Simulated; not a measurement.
# Br4Sr2, PBE: a self-consistent calculation at fixed positions

Program: an electronic-structure code (development build), plane waves with its own PAW datasets. The cell is a known structure type with other elements put in, then strained and with its atoms displaced. It was generated, and needn't be a real material.

## Input

Lengths are in Å, energies in eV and positions fractional. Keys for the starting density, mixing and convergence are left out.

```yaml
crystal:
  lattice:
    - [6.687165, 0.033612, 0.015644]
    - [0.035077, 6.96168, 0.023393]
    - [0.010317, 0.014783, 4.433205]
  atoms:
    - { symbol: Br, position: [0.280637, 0.328316, 0.966047] }
    - { symbol: Br, position: [0.674822, 0.672053, 0.969373] }
    - { symbol: Br, position: [0.779542, 0.140947, 0.533694] }
    - { symbol: Br, position: [0.255145, 0.849639, 0.529215] }
    - { symbol: Sr, position: [0.994378, 0.006614, 0.020351] }
    - { symbol: Sr, position: [0.468343, 0.510951, 0.446427] }
kpoints:
  mp_grid: { grid: [3, 3, 4], shift: [0.0, 0.5, 0.0] }
magnetization:
  spin_polarized: false
scf:
  occupations: { method: methfessel_paxton, width: 0.0551 }
  lower_state_search: "off"
hamiltonian:
  pseudopotentials: { kind: paw }
  xc: pbe
basis:
  ecutwfc: 420
```

## Result

- Free energy: -18233.0242 eV per cell, -3038.8374 eV per atom (its zero depends on the PAW datasets)
- Energy extrapolated to zero smearing: -18233.0242 eV per cell
- Valence electrons: 48
- k-points at the start of the run: 19
- Spin: not polarised

Electrons near each atom are the smooth valence density's integral over a sphere (radii in Å: Br 1.40, Sr 1.40). The spheres may overlap, only waves up to 11 Å⁻¹ are summed, and the values aren't ionic charges.

| Atom | Electrons |
|---|---|
| Br 1 | 6.19 |
| Br 2 | 6.18 |
| Br 3 | 6.19 |
| Br 4 | 6.18 |
| Sr 5 | 8.08 |
| Sr 6 | 8.14 |

Long-wave Fourier components of the smooth valence density, as its integral over the cell times exp(-iG·r), in electrons:

| h k l | d, Å | Re | Im |
|---|---|---|---|
| 0 1 0 | 6.961 | 1.67 | 0.47 |
| 1 0 0 | 6.687 | -2.82 | -1.94 |
| 1 1 0 | 4.847 | 15.5 | -0.81 |
| 1 -1 0 | 4.798 | 16.0 | 4.84 |
| 0 0 1 | 4.433 | 0.29 | 0.81 |
| 0 1 1 | 3.751 | 2.79 | 0.58 |
| 0 1 -1 | 3.728 | 2.31 | -2.14 |
| 1 0 1 | 3.703 | 7.47 | 1.80 |
| 1 0 -1 | 3.687 | 8.05 | 0.24 |
| 0 2 0 | 3.481 | 4.91 | -1.34 |
| 2 0 0 | 3.343 | -1.84 | 2.41 |
| 1 1 1 | 3.284 | -9.47 | -3.00 |
| 1 -1 -1 | 3.258 | 11.6 | 1.26 |
| 1 1 -1 | 3.258 | -9.98 | 1.26 |

This state isn't known to be the ground state.
